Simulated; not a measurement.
# Co2Sb2S2, LDA: a self-consistent calculation at fixed positions

Program: an electronic-structure code (development build), plane waves with its own PAW datasets. The cell is strained, with displaced atoms. It was generated, and needn't be a real material.

## Input

Lengths are in Å, energies in eV and positions fractional. Keys for the starting density, mixing and convergence are left out.

```yaml
crystal:
  lattice:
    - [4.75038, -0.025186, 0.007723]
    - [-0.030246, 5.70441, 0.002626]
    - [0.005718, 0.001619, 3.485346]
  atoms:
    - { symbol: Co, position: [0.263214, 0.009737, 0.976447] }
    - { symbol: Co, position: [0.727593, 0.50929, 0.431441] }
    - { symbol: Sb, position: [0.04068, 0.369328, 0.983544] }
    - { symbol: Sb, position: [0.969174, 0.864968, 0.577994] }
    - { symbol: S, position: [0.424579, 0.618443, 0.015341] }
    - { symbol: S, position: [0.528727, 0.126885, 0.515412] }
kpoints:
  mp_grid: { grid: [4, 3, 5], shift: [0.0, 0.5, 0.0] }
magnetization:
  spin_polarized: false
scf:
  occupations: { method: fermi_dirac }
  lower_state_search: "off"
hamiltonian:
  pseudopotentials: { kind: paw }
  xc: lda
basis:
  ecutwfc: 420
```

## Result

- Free energy: -24537.4468 eV per cell, -4089.5745 eV per atom (its zero depends on the PAW datasets)
- Energy extrapolated to zero smearing: -24537.4186 eV per cell
- Valence electrons: 76
- k-points at the start of the run: 31
- Spin: not polarised

Electrons near each atom are the smooth valence density's integral over a sphere (radii in Å: Co 1.39, Sb 1.40, S 1.32). The spheres may overlap, only waves up to 11 Å⁻¹ are summed, and the values aren't ionic charges.

| Atom | Electrons |
|---|---|
| Co 1 | 17.72 |
| Co 2 | 17.37 |
| Sb 3 | 13.55 |
| Sb 4 | 13.51 |
| S 5 | 5.61 |
| S 6 | 5.50 |

Long-wave Fourier components of the smooth valence density, as its integral over the cell times exp(-iG·r), in electrons:

| h k l | d, Å | Re | Im |
|---|---|---|---|
| 0 1 0 | 5.704 | -0.42 | 0.00 |
| 1 0 0 | 4.750 | 11.6 | -1.97 |
| 1 -1 0 | 3.669 | 4.11 | -23.4 |
| 1 1 0 | 3.631 | -2.96 | -22.2 |
| 0 0 1 | 3.485 | 2.22 | 2.00 |
| 0 1 1 | 2.975 | 7.49 | -0.55 |
| 0 1 -1 | 2.973 | 10.8 | -19.8 |
| 0 2 0 | 2.852 | 23.0 | 9.18 |
| 1 0 1 | 2.814 | 7.88 | -22.9 |
| 1 0 -1 | 2.806 | -4.66 | -33.3 |
| 1 -1 1 | 2.530 | -10.2 | 13.6 |
| 1 -1 -1 | 2.525 | -7.76 | 11.0 |
| 1 1 1 | 2.518 | -15.2 | -12.3 |
| 1 1 -1 | 2.511 | -3.47 | -12.8 |

This state isn't known to be the ground state.
